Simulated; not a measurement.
# Cu2S4SnFe, r2SCAN: a self-consistent calculation at fixed positions

Program: an electronic-structure code (development build), plane waves with its own PAW datasets. The cell matches entry 1521529 of the Crystallography Open Database, at 1.025 times its volume per atom.

## Input

Lengths are in Å, energies in eV and positions fractional. Keys for the starting density, mixing and convergence are left out.

```yaml
crystal:
  lattice:
    - [5.45874852, 0.0, 0.0]
    - [0.0, 5.45874852, 0.0]
    - [0.0, 0.0, 5.45874852]
  atoms:
    - { symbol: Cu, position: [0.0, 0.5, 0.5003] }
    - { symbol: Cu, position: [0.5, 0.0, 0.4997] }
    - { symbol: S, position: [0.2552, 0.2551, 0.2554] }
    - { symbol: S, position: [0.2551, 0.7448, 0.7446] }
    - { symbol: S, position: [0.7448, 0.7449, 0.2554] }
    - { symbol: S, position: [0.7449, 0.2552, 0.7446] }
    - { symbol: Sn, position: [0.0, 0.0, 0.0] }
    - { symbol: Fe, position: [0.5, 0.5, 0.0] }
kpoints:
  mp_grid: { grid: [4, 4, 4], shift: [0.5, 0.5, 0.5] }
magnetization:
  spin_polarized: true
scf:
  occupations: { method: fermi_dirac }
hamiltonian:
  pseudopotentials: { kind: paw }
  xc: r2scan
basis:
  ecutwfc: 500
```

## Result

- Free energy: -27413.9413 eV per cell, -3426.7427 eV per atom (its zero depends on the PAW datasets)
- Energy extrapolated to zero smearing: -27413.9344 eV per cell
- Valence electrons: 92
- k-points at the start of the run: 8
- Spin: collinear
- Total spin moment of the cell: about 4.0 μB

Electrons near each atom are the smooth valence density's integral over a sphere (radii in Å: Cu 1.40, S 1.32, Sn 1.40, Fe 1.40). The spheres may overlap, only waves up to 11 Å⁻¹ are summed, and the values aren't ionic charges. The spin moments are the program's own, from other spheres that don't overlap.

| Atom | Electrons | Spin moment, μB |
|---|---|---|
| Cu 1 | 18.66 | 0.07 |
| Cu 2 | 18.66 | 0.07 |
| S 3 | 5.48 | 0.05 |
| S 4 | 5.48 | 0.05 |
| S 5 | 5.48 | 0.05 |
| S 6 | 5.48 | 0.05 |
| Sn 7 | 12.38 | -0.01 |
| Fe 8 | 15.40 | 3.28 |

Long-wave Fourier components of the smooth valence density, as the integral over the cell of the density times exp(-iG·r), in electrons:

| h k l | d, Å | Re | Im |
|---|---|---|---|
| 0 0 1 | 5.459 | -9.80 | 0.00 |
| 0 1 0 | 5.459 | -3.35 | 0.00 |
| 1 0 0 | 5.459 | -3.35 | 0.00 |
| 0 1 1 | 3.860 | -3.11 | -0.07 |
| 0 1 -1 | 3.860 | -3.11 | 0.07 |
| 1 0 1 | 3.860 | -3.11 | 0.07 |
| 1 0 -1 | 3.860 | -3.11 | -0.07 |
| 1 1 0 | 3.860 | -9.68 | 0.00 |
| 1 -1 0 | 3.860 | -9.68 | 0.00 |
| 1 1 1 | 3.152 | 49.8 | 11.4 |
| 1 1 -1 | 3.152 | 49.8 | -11.4 |
| 1 -1 1 | 3.152 | 49.8 | -11.4 |
| 1 -1 -1 | 3.152 | 49.8 | 11.4 |
| 0 0 2 | 2.729 | 37.3 | 0.00 |

This state isn't known to be the ground state.
